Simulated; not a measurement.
# I6Cu4Rb2, r2SCAN: a self-consistent calculation at fixed positions

Program: an electronic-structure code (development build), plane waves with its own PAW datasets. The cell is a known structure type with other elements put in, at an estimated volume. It was generated, and needn't be a real material.

## Input

Lengths are in Å, energies in eV and positions fractional. Keys for the starting density, mixing and convergence are left out.

```yaml
crystal:
  lattice:
    - [5.232442, 6.548397, 0.0]
    - [5.232442, -6.548397, 0.0]
    - [0.0, 0.0, -6.048812]
  atoms:
    - { symbol: I, position: [0.5975, 0.8369, 0.75] }
    - { symbol: I, position: [0.4025, 0.1631, 0.25] }
    - { symbol: I, position: [0.8369, 0.5975, 0.25] }
    - { symbol: I, position: [0.1631, 0.4025, 0.75] }
    - { symbol: I, position: [0.1203, 0.8797, 0.75] }
    - { symbol: I, position: [0.8797, 0.1203, 0.25] }
    - { symbol: Cu, position: [0.851, 0.851, 0.0] }
    - { symbol: Cu, position: [0.149, 0.149, 0.5] }
    - { symbol: Cu, position: [0.149, 0.149, 0.0] }
    - { symbol: Cu, position: [0.851, 0.851, 0.5] }
    - { symbol: Rb, position: [0.6723, 0.3277, 0.75] }
    - { symbol: Rb, position: [0.3277, 0.6723, 0.25] }
kpoints:
  mp_grid: { grid: [3, 3, 3], shift: [0.5, 0.5, 0.5] }
magnetization:
  spin_polarized: false
scf:
  occupations: { method: fermi_dirac }
  lower_state_search: "off"
hamiltonian:
  pseudopotentials: { kind: paw }
  xc: r2scan
basis:
  ecutwfc: 500
```

## Result

- Free energy: -78257.4069 eV per cell, -6521.4506 eV per atom (its zero depends on the PAW datasets)
- Energy extrapolated to zero smearing: -78257.4069 eV per cell
- Valence electrons: 196
- k-points at the start of the run: 8
- Spin: not polarised

Electrons near each atom are the smooth valence density's integral over a sphere (radii in Å: I 1.40, Cu 1.40, Rb 1.40). The spheres may overlap, only waves up to 11 Å⁻¹ are summed, and the values aren't ionic charges.

| Atom | Electrons |
|---|---|
| I 1 | 15.19 |
| I 2 | 15.19 |
| I 3 | 15.19 |
| I 4 | 15.19 |
| I 5 | 15.18 |
| I 6 | 15.18 |
| Cu 7 | 18.45 |
| Cu 8 | 18.45 |
| Cu 9 | 18.45 |
| Cu 10 | 18.45 |
| Rb 11 | 7.42 |
| Rb 12 | 7.42 |

Long-wave Fourier components of the smooth valence density, as its integral over the cell times exp(-iG·r), in electrons:

| h k l | d, Å | Re | Im |
|---|---|---|---|
| 0 1 0 | 8.175 | 49.3 | 0.00 |
| 1 0 0 | 8.175 | 49.3 | 0.00 |
| 1 -1 0 | 6.548 | 68.8 | 0.00 |
| 1 1 0 | 5.232 | -31.0 | 0.00 |
| 0 1 1 | 4.863 | -15.2 | 0.00 |
| 0 1 -1 | 4.863 | 15.2 | 0.00 |
| 1 0 1 | 4.863 | 15.2 | 0.00 |
| 1 0 -1 | 4.863 | -15.2 | 0.00 |
| 1 -1 1 | 4.443 | -16.5 | 0.00 |
| 1 -1 -1 | 4.443 | 16.5 | 0.00 |
| 0 2 0 | 4.088 | -27.2 | 0.00 |
| 2 0 0 | 4.088 | -27.2 | 0.00 |
| 1 -2 0 | 4.029 | 40.0 | 0.00 |
| 2 -1 0 | 4.029 | 40.0 | 0.00 |

This state isn't known to be the ground state.
